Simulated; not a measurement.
# BaF6Ti, a composed functional: a self-consistent calculation at fixed positions

Program: an electronic-structure code (development build), plane waves with its own PAW datasets. The cell is a known structure type with other elements put in, at an estimated volume. It was generated, and needn't be a real material.

## Input

Lengths are in Å, energies in eV and positions fractional. Keys for the starting density, mixing and convergence are left out.

```yaml
crystal:
  lattice:
    - [3.00508427, 1.73498213, 4.90728104]
    - [-3.00508427, 1.73498213, 4.90728104]
    - [-3.00508427, -5.20495645, 0.0]
  atoms:
    - { symbol: Ba, position: [0.0, 0.5, 0.5] }
    - { symbol: F, position: [0.468, 0.724, 0.234] }
    - { symbol: F, position: [0.958, 0.234, 0.724] }
    - { symbol: F, position: [0.958, 0.234, 0.234] }
    - { symbol: F, position: [0.532, 0.276, 0.766] }
    - { symbol: F, position: [0.042, 0.766, 0.766] }
    - { symbol: F, position: [0.042, 0.766, 0.276] }
    - { symbol: Ti, position: [0.0, 0.0, 0.0] }
kpoints:
  mp_grid: { grid: [3, 2, 2], shift: [0, 0, 0] }
magnetization:
  spin_polarized: false
scf:
  occupations: { method: fermi_dirac }
hamiltonian:
  pseudopotentials: { kind: paw }
  xc: { exchange: pbe, correlation: pbe, exx: { coeff: 0.056 } }
basis:
  ecutwfc: 420
```

## Result

The hybrid ran on the mesh above. Its free energy and density were then corrected to a 4×4×4 mesh, by adding the change that a PBE run showed between the two meshes.

- Free energy: -13309.1409 eV per cell, -1663.6426 eV per atom (its zero depends on the PAW datasets)
- Valence electrons: 64
- k-points at the start of the run: 8
- Spin: not polarised

Electrons near each atom are the smooth valence density's integral over a sphere (radii in Å: Ba 1.40, F 0.96, Ti 1.40). The spheres may overlap, only waves up to 11 Å⁻¹ are summed, and the values aren't ionic charges.

| Atom | Electrons |
|---|---|
| Ba 1 | 7.71 |
| F 2 | 6.72 |
| F 3 | 6.72 |
| F 4 | 6.72 |
| F 5 | 6.72 |
| F 6 | 6.72 |
| F 7 | 6.72 |
| Ti 8 | 11.12 |

Long-wave Fourier components of the smooth valence density, as the integral over the cell of the density times exp(-iG·r), in electrons:

| h k l | d, Å | Re | Im |
|---|---|---|---|
| 1 1 0 | 4.907 | 16.8 | 0.00 |
| 0 0 1 | 4.907 | 3.25 | 0.00 |
| 0 1 0 | 4.907 | 3.25 | 0.00 |
| 1 0 -1 | 4.907 | 3.25 | 0.00 |
| 1 0 0 | 4.250 | 26.2 | 0.00 |
| 0 1 1 | 4.250 | 26.2 | 0.00 |
| 1 1 -1 | 4.250 | 26.2 | 0.00 |
| 1 1 1 | 3.005 | 0.45 | 0.00 |
| 1 2 0 | 3.005 | 0.45 | 0.00 |
| 2 1 -1 | 3.005 | 0.45 | 0.00 |
| 0 1 -1 | 3.005 | -0.49 | 0.00 |
| 1 0 -2 | 3.005 | -0.49 | 0.00 |
| 1 -1 -1 | 3.005 | -0.49 | 0.00 |
| 2 1 0 | 2.563 | 9.99 | 0.00 |

This state isn't known to be the ground state.
